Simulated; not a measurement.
# Lu2Fe4O8, PBE: a self-consistent calculation at fixed positions

Program: an electronic-structure code (development build), plane waves with its own PAW datasets. The cell is strained, with displaced atoms. It was generated, and needn't be a real material.

## Input

Lengths are in Å, energies in eV and positions fractional. Keys for the starting density, mixing and convergence are left out.

```yaml
crystal:
  lattice:
    - [4.77665, 2.909027, -0.137657]
    - [-1.658459, 3.023763, 0.016673]
    - [1.403226, 0.907717, 8.164256]
  atoms:
    - { symbol: Lu, position: [0.989682, 0.963468, 0.031179] }
    - { symbol: Lu, position: [0.505234, 0.586542, 0.996733] }
    - { symbol: Fe, position: [0.253487, 0.480498, 0.624534] }
    - { symbol: Fe, position: [0.778955, 0.944043, 0.658473] }
    - { symbol: Fe, position: [0.242133, 0.027249, 0.362157] }
    - { symbol: Fe, position: [0.754034, 0.535105, 0.336532] }
    - { symbol: O, position: [0.403662, 0.44344, 0.383826] }
    - { symbol: O, position: [0.847733, 0.055454, 0.36313] }
    - { symbol: O, position: [0.139662, 0.949656, 0.629714] }
    - { symbol: O, position: [0.648897, 0.463534, 0.596255] }
    - { symbol: O, position: [0.183046, 0.461326, 0.874448] }
    - { symbol: O, position: [0.654139, 0.97471, 0.851237] }
    - { symbol: O, position: [0.275082, 0.054328, 0.121951] }
    - { symbol: O, position: [0.816154, 0.450154, 0.127344] }
kpoints:
  mp_grid: { grid: [3, 5, 3], shift: [0.0, 0.5, 0.5] }
magnetization:
  spin_polarized: false
scf:
  occupations: { method: fermi_dirac }
  lower_state_search: "off"
hamiltonian:
  pseudopotentials: { kind: paw }
  xc: pbe
basis:
  ecutwfc: 420
```

## Result

- Free energy: -51925.6673 eV per cell, -3708.9762 eV per atom (its zero depends on the PAW datasets)
- Energy extrapolated to zero smearing: -51925.3905 eV per cell
- Valence electrons: 162
- k-points at the start of the run: 23
- Spin: not polarised

Electrons near each atom are the smooth valence density's integral over a sphere (radii in Å: Lu 1.40, Fe 1.40, O 0.95). The spheres may overlap, only waves up to 11 Å⁻¹ are summed, and the values aren't ionic charges.

| Atom | Electrons |
|---|---|
| Lu 1 | 23.60 |
| Lu 2 | 23.41 |
| Fe 3 | 16.45 |
| Fe 4 | 16.74 |
| Fe 5 | 16.12 |
| Fe 6 | 17.11 |
| O 7 | 5.70 |
| O 8 | 5.72 |
| O 9 | 5.74 |
| O 10 | 5.60 |
| O 11 | 5.68 |
| O 12 | 5.94 |
| O 13 | 5.83 |
| O 14 | 5.93 |

Long-wave Fourier components of the smooth valence density, as its integral over the cell times exp(-iG·r), in electrons:

| h k l | d, Å | Re | Im |
|---|---|---|---|
| 0 0 1 | 8.203 | 8.76 | -5.30 |
| 1 0 0 | 5.502 | 2.71 | 2.49 |
| 1 0 1 | 4.993 | 1.61 | -0.50 |
| 1 0 -1 | 4.238 | -1.41 | 7.29 |
| 0 0 2 | 4.101 | 24.8 | -7.22 |
| 1 0 2 | 3.606 | -4.38 | -20.2 |
| 0 1 0 | 3.445 | 1.55 | 10.6 |
| 0 1 1 | 3.189 | -2.63 | 10.7 |
| 0 1 -1 | 3.163 | 8.93 | 12.5 |
| 1 0 -2 | 3.042 | -3.15 | 4.16 |
| 1 1 0 | 2.977 | 28.3 | -4.95 |
| 1 1 1 | 2.898 | -17.9 | -11.6 |
| 1 -1 0 | 2.866 | 46.8 | 2.22 |
| 1 -1 1 | 2.777 | -21.5 | 4.68 |

This state isn't known to be the ground state.
